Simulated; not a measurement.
# Pd2Al3Sm, a composed functional: a self-consistent calculation at fixed positions

Program: an electronic-structure code (development build), plane waves with its own PAW datasets. The cell is a crystal's, with a point defect. It was generated, and needn't be a real material.

## Input

Lengths are in Å, energies in eV and positions fractional. Keys for the starting density, mixing and convergence are left out.

```yaml
crystal:
  lattice:
    - [2.679866, 4.605251, -0.000628]
    - [-2.707943, 4.621461, -0.012843]
    - [0.009477, -0.006034, 4.143825]
  atoms:
    - { symbol: Pd, position: [0.346076, 0.333029, 0.978515] }
    - { symbol: Al, position: [0.619799, 0.658274, 0.005135] }
    - { symbol: Sm, position: [0.008875, 0.018649, 0.996939] }
    - { symbol: Pd, position: [0.487195, 0.503197, 0.470705] }
    - { symbol: Al, position: [0.520351, 0.994133, 0.476648] }
    - { symbol: Al, position: [0.046015, 0.460525, 0.510153] }
kpoints:
  mp_grid: { grid: [4, 4, 4], shift: [0.0, 0.0, 0.0] }
magnetization:
  spin_polarized: false
scf:
  occupations: { method: cold, width: 0.0857 }
hamiltonian:
  pseudopotentials: { kind: paw }
  xc: { exchange: r2scan, correlation: pbesol }
basis:
  ecutwfc: 500
```

## Result

- Free energy: -23882.5179 eV per cell, -3980.4196 eV per atom (its zero depends on the PAW datasets)
- Energy extrapolated to zero smearing: -23882.5274 eV per cell
- Valence electrons: 61
- k-points at the start of the run: 36
- Spin: not polarised

Electrons near each atom are the smooth valence density's integral over a sphere (radii in Å: Pd 1.40, Al 1.40, Sm 1.40). The spheres may overlap, only waves up to 11 Å⁻¹ are summed, and the values aren't ionic charges.

| Atom | Electrons |
|---|---|
| Pd 1 | 17.72 |
| Al 2 | 2.45 |
| Sm 3 | 13.76 |
| Pd 4 | 17.73 |
| Al 5 | 2.37 |
| Al 6 | 2.41 |

Long-wave Fourier components of the smooth valence density, as its integral over the cell times exp(-iG·r), in electrons:

| h k l | d, Å | Re | Im |
|---|---|---|---|
| 0 1 0 | 4.665 | -11.3 | -13.1 |
| 1 0 0 | 4.640 | -12.6 | -13.3 |
| 1 1 0 | 4.613 | 16.8 | 10.9 |
| 0 0 1 | 4.144 | 10.0 | -0.63 |
| 0 1 -1 | 3.106 | 12.9 | -12.5 |
| 1 0 1 | 3.095 | 14.7 | -7.25 |
| 0 1 1 | 3.090 | 15.9 | -9.53 |
| 1 1 -1 | 3.087 | -5.66 | 10.5 |
| 1 0 -1 | 3.087 | 12.2 | -10.5 |
| 1 1 1 | 3.078 | -8.32 | 5.11 |
| 1 -1 0 | 2.694 | 28.6 | 0.97 |
| 1 2 0 | 2.678 | 7.51 | -3.20 |
| 2 1 0 | 2.664 | 7.56 | -4.58 |
| 0 2 0 | 2.332 | 10.8 | 5.97 |

This state isn't known to be the ground state.
